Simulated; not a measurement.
# V3Mg6, PBE: a self-consistent calculation at fixed positions

Program: an electronic-structure code (development build), plane waves with its own PAW datasets. The cell is a slab in vacuum. It was generated, and needn't be a real material.

## Input

Lengths are in Å, energies in eV and positions fractional. Keys for the starting density, mixing and convergence are left out.

```yaml
crystal:
  lattice:
    - [4.141214, 0.0, 0.0]
    - [-2.20901, -3.70981, 0.0]
    - [0.0, 0.0, 18.26784]
  atoms:
    - { symbol: V, position: [0.807831, 0.163796, 0.098179] }
    - { symbol: V, position: [0.454447, 0.527002, 0.277382] }
    - { symbol: V, position: [0.131955, 0.842555, 0.474922] }
    - { symbol: Mg, position: [0.475089, 0.489613, 0.128583] }
    - { symbol: Mg, position: [0.127422, 0.874692, 0.334681] }
    - { symbol: Mg, position: [0.819189, 0.215037, 0.534009] }
    - { symbol: Mg, position: [0.176325, 0.816461, 0.038343] }
    - { symbol: Mg, position: [0.835129, 0.238688, 0.236513] }
    - { symbol: Mg, position: [0.481432, 0.559171, 0.429808] }
kpoints:
  mp_grid: { grid: [5, 5, 1], shift: [0.5, 0.0, 0.0] }
magnetization:
  spin_polarized: false
scf:
  occupations: { method: fermi_dirac }
  lower_state_search: "off"
hamiltonian:
  pseudopotentials: { kind: paw }
  xc: pbe
basis:
  ecutwfc: 420
```

## Result

- Free energy: -20266.4108 eV per cell, -2251.8234 eV per atom (its zero depends on the PAW datasets)
- Energy extrapolated to zero smearing: -20266.1543 eV per cell
- Valence electrons: 99
- k-points at the start of the run: 13
- Spin: not polarised

Electrons near each atom are the smooth valence density's integral over a sphere (radii in Å: V 1.40, Mg 1.40). The spheres may overlap, only waves up to 11 Å⁻¹ are summed, and the values aren't ionic charges.

| Atom | Electrons |
|---|---|
| V 1 | 12.17 |
| V 2 | 12.15 |
| V 3 | 12.13 |
| Mg 4 | 9.39 |
| Mg 5 | 9.29 |
| Mg 6 | 9.02 |
| Mg 7 | 9.07 |
| Mg 8 | 9.40 |
| Mg 9 | 9.31 |

Long-wave Fourier components of the smooth valence density, as its integral over the cell times exp(-iG·r), in electrons:

| h k l | d, Å | Re | Im |
|---|---|---|---|
| 0 0 1 | 18.268 | -10.7 | -52.1 |
| 0 0 2 | 9.134 | 12.8 | -7.43 |
| 0 0 3 | 6.089 | -10.5 | -13.1 |
| 0 0 4 | 4.567 | 12.1 | -15.5 |
| 0 1 0 | 3.710 | -3.49 | 1.00 |
| 1 -1 0 | 3.673 | -2.60 | 2.19 |
| 0 0 5 | 3.654 | -25.0 | -14.3 |
| 0 1 1 | 3.636 | -0.48 | 1.56 |
| 0 1 -1 | 3.636 | 1.07 | -15.4 |
| 1 -1 1 | 3.601 | 0.28 | -1.09 |
| 1 -1 -1 | 3.601 | -8.24 | 12.1 |
| 1 0 0 | 3.558 | 1.28 | -1.71 |
| 1 0 1 | 3.493 | -3.70 | 9.98 |
| 1 0 -1 | 3.493 | -1.42 | -1.59 |

This state isn't known to be the ground state.
